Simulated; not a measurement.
# KGa5S8, r2SCAN: a self-consistent calculation at fixed positions

Program: an electronic-structure code (development build), plane waves with its own PAW datasets. The cell is a slab in vacuum. It was generated, and needn't be a real material.

## Input

Lengths are in Å, energies in eV and positions fractional. Keys for the starting density, mixing and convergence are left out.

```yaml
crystal:
  lattice:
    - [7.528379, 0.0, 0.0]
    - [-0.045119, 5.875333, 0.0]
    - [0.0, 0.0, 22.89474539]
  atoms:
    - { symbol: K, position: [0.062764, 0.476886, 0.37126423] }
    - { symbol: Ga, position: [0.79931, 0.983814, 0.51818874] }
    - { symbol: Ga, position: [0.553331, 0.032457, 0.37578293] }
    - { symbol: Ga, position: [0.3177, 0.004516, 0.51501773] }
    - { symbol: Ga, position: [0.021035, 0.544517, 0.57308529] }
    - { symbol: Ga, position: [0.577591, 0.392503, 0.47299848] }
    - { symbol: S, position: [0.990889, 0.208064, 0.57137921] }
    - { symbol: S, position: [0.515833, 0.772776, 0.46722046] }
    - { symbol: S, position: [0.831324, 0.743733, 0.62873577] }
    - { symbol: S, position: [0.315174, 0.756876, 0.61279316] }
    - { symbol: S, position: [0.085086, 0.770567, 0.47871043] }
    - { symbol: S, position: [0.76683, 0.211399, 0.42563805] }
    - { symbol: S, position: [0.561066, 0.23495, 0.55721948] }
    - { symbol: S, position: [0.318493, 0.249481, 0.42972734] }
kpoints:
  mp_grid: { grid: [3, 3, 1], shift: [0.5, 0.5, 0.0] }
magnetization:
  spin_polarized: false
scf:
  occupations: { method: fermi_dirac }
  lower_state_search: "off"
hamiltonian:
  pseudopotentials: { kind: paw }
  xc: r2scan
efield:
  axis: 3
  dipole_correction: true
basis:
  ecutwfc: 500
```

## Result

- Free energy: -27743.9389 eV per cell, -1981.7099 eV per atom (its zero depends on the PAW datasets)
- Energy extrapolated to zero smearing: -27743.8047 eV per cell
- Valence electrons: 122
- k-points at the start of the run: 5
- Spin: not polarised

Electrons near each atom are the smooth valence density's integral over a sphere (radii in Å: K 1.40, Ga 1.40, S 1.32). The spheres may overlap, only waves up to 11 Å⁻¹ are summed, and the values aren't ionic charges.

| Atom | Electrons |
|---|---|
| K 1 | 7.88 |
| Ga 2 | 11.85 |
| Ga 3 | 11.98 |
| Ga 4 | 12.04 |
| Ga 5 | 12.36 |
| Ga 6 | 12.70 |
| S 7 | 5.55 |
| S 8 | 5.41 |
| S 9 | 5.06 |
| S 10 | 4.95 |
| S 11 | 5.29 |
| S 12 | 5.63 |
| S 13 | 5.41 |
| S 14 | 5.44 |

Long-wave Fourier components of the smooth valence density, as its integral over the cell times exp(-iG·r), in electrons:

| h k l | d, Å | Re | Im |
|---|---|---|---|
| 0 0 1 | 22.895 | -107 | -3.52 |
| 0 0 2 | 11.447 | 69.8 | 3.32 |
| 0 0 3 | 7.632 | -29.6 | 1.52 |
| 1 0 0 | 7.528 | -5.78 | 5.73 |
| 1 0 1 | 7.152 | 6.97 | 7.06 |
| 1 0 -1 | 7.152 | 4.83 | -17.1 |
| 1 0 2 | 6.290 | -8.52 | -16.6 |
| 1 0 -2 | 6.290 | -4.19 | 23.4 |
| 0 1 0 | 5.875 | 11.3 | -6.43 |
| 0 0 4 | 5.724 | 3.18 | -8.43 |
| 0 1 1 | 5.691 | -21.5 | 2.82 |
| 0 1 -1 | 5.691 | -0.40 | 10.5 |
| 1 0 3 | 5.359 | 10.3 | 20.0 |
| 1 0 -3 | 5.359 | 4.29 | -23.9 |

This state isn't known to be the ground state.
